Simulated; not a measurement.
# NaScO2, a composed functional: a self-consistent calculation at fixed positions

Program: an electronic-structure code (development build), plane waves with its own PAW datasets. The cell is a slab in vacuum. It was generated, and needn't be a real material.

## Input

Lengths are in Å, energies in eV and positions fractional. Keys for the starting density, mixing and convergence are left out.

```yaml
crystal:
  lattice:
    - [5.820821, 0.0, 0.0]
    - [-0.873884, -3.111155, 0.0]
    - [0.0, 0.0, 14.615332]
  atoms:
    - { symbol: Na, position: [0.414811, 0.936502, 0.177556] }
    - { symbol: Sc, position: [0.958699, 0.200028, 0.083454] }
    - { symbol: O, position: [0.681536, 0.589312, 0.12072] }
    - { symbol: O, position: [0.195441, 0.742068, 0.004962] }
kpoints:
  mp_grid: { grid: [3, 6, 1], shift: [0.0, 0.0, 0.0] }
magnetization:
  spin_polarized: false
scf:
  occupations: { method: fermi_dirac, width: 0.0493 }
  lower_state_search: "off"
hamiltonian:
  pseudopotentials: { kind: paw }
  xc: { exchange: { pbe: 0.12, rpbe: 0.88 }, correlation: pbe }
basis:
  ecutwfc: 420
```

## Result

- Free energy: -4766.7942 eV per cell, -1191.6986 eV per atom (its zero depends on the PAW datasets)
- Energy extrapolated to zero smearing: -4766.7873 eV per cell
- Valence electrons: 32
- k-points at the start of the run: 10
- Spin: not polarised

Electrons near each atom are the smooth valence density's integral over a sphere (radii in Å: Na 1.40, Sc 1.40, O 0.95). The spheres may overlap, only waves up to 11 Å⁻¹ are summed, and the values aren't ionic charges.

| Atom | Electrons |
|---|---|
| Na 1 | 8.30 |
| Sc 2 | 9.33 |
| O 3 | 5.52 |
| O 4 | 5.38 |

Long-wave Fourier components of the smooth valence density, as its integral over the cell times exp(-iG·r), in electrons:

| h k l | d, Å | Re | Im |
|---|---|---|---|
| 0 0 1 | 14.615 | 23.5 | -17.3 |
| 0 0 2 | 7.308 | 5.98 | -21.1 |
| 1 0 0 | 5.604 | 1.16 | -1.90 |
| 1 0 1 | 5.232 | 5.41 | 1.95 |
| 1 0 -1 | 5.232 | 3.24 | -4.95 |
| 0 0 3 | 4.872 | -5.78 | -11.7 |
| 1 0 2 | 4.447 | 13.0 | -1.07 |
| 1 0 -2 | 4.447 | 6.03 | -2.28 |
| 1 0 3 | 3.677 | 14.7 | -11.1 |
| 1 0 -3 | 3.677 | 3.52 | 2.49 |
| 0 0 4 | 3.654 | -5.63 | -0.52 |
| 0 1 0 | 3.111 | 3.92 | 3.77 |
| 1 -1 0 | 3.099 | -6.82 | 1.42 |
| 1 0 4 | 3.061 | 6.23 | -19.5 |

This state isn't known to be the ground state.
